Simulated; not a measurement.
# LuAs, PBE: a self-consistent calculation at fixed positions

Program: an electronic-structure code (development build), plane waves with its own PAW datasets. The cell is a known structure type with other elements put in, then strained and with its atoms displaced. It was generated, and needn't be a real material.

## Input

Lengths are in Å, energies in eV and positions fractional. Keys for the starting density, mixing and convergence are left out.

```yaml
crystal:
  lattice:
    - [0.025512, 2.901375, 2.871412]
    - [2.895051, -0.006045, 2.902969]
    - [2.895333, 2.933214, -0.006327]
  atoms:
    - { symbol: Lu, position: [0.005002, 0.97261, 0.004682] }
    - { symbol: As, position: [0.497747, 0.491839, 0.515406] }
kpoints:
  mp_grid: { grid: [5, 5, 5], shift: [0.0, 0.5, 0.0] }
magnetization:
  spin_polarized: false
scf:
  occupations: { method: fermi_dirac, width: 0.0125 }
  lower_state_search: "off"
hamiltonian:
  pseudopotentials: { kind: paw }
  xc: pbe
basis:
  ecutwfc: 420
```

## Result

- Free energy: -19591.3743 eV per cell, -9795.6871 eV per atom (its zero depends on the PAW datasets)
- Energy extrapolated to zero smearing: -19591.3743 eV per cell
- Valence electrons: 40
- k-points at the start of the run: 63
- Spin: not polarised

Electrons near each atom are the smooth valence density's integral over a sphere (radii in Å: Lu 1.40, As 1.40). The spheres may overlap, only waves up to 11 Å⁻¹ are summed, and the values aren't ionic charges.

| Atom | Electrons |
|---|---|
| Lu 1 | 22.78 |
| As 2 | 14.24 |

Long-wave Fourier components of the smooth valence density, as its integral over the cell times exp(-iG·r), in electrons:

| h k l | d, Å | Re | Im |
|---|---|---|---|
| 0 0 1 | 3.360 | 7.38 | 0.52 |
| 0 1 0 | 3.360 | 7.09 | 2.58 |
| 1 1 1 | 3.351 | 7.22 | 2.37 |
| 1 0 0 | 3.312 | 7.29 | -0.72 |
| 1 0 1 | 2.920 | 26.7 | -1.85 |
| 1 1 0 | 2.890 | 26.4 | 2.99 |
| 0 1 1 | 2.882 | 26.4 | 1.92 |
| 0 1 -1 | 2.068 | 20.0 | 3.69 |
| 1 1 2 | 2.061 | 20.2 | 0.12 |
| 1 2 1 | 2.050 | 19.6 | 3.74 |
| 1 -1 0 | 2.042 | 19.8 | -2.86 |
| 2 1 1 | 2.041 | 20.0 | 0.90 |
| 1 0 -1 | 2.032 | 19.9 | 0.77 |
| 1 0 2 | 1.766 | 4.82 | 0.12 |

This state isn't known to be the ground state.
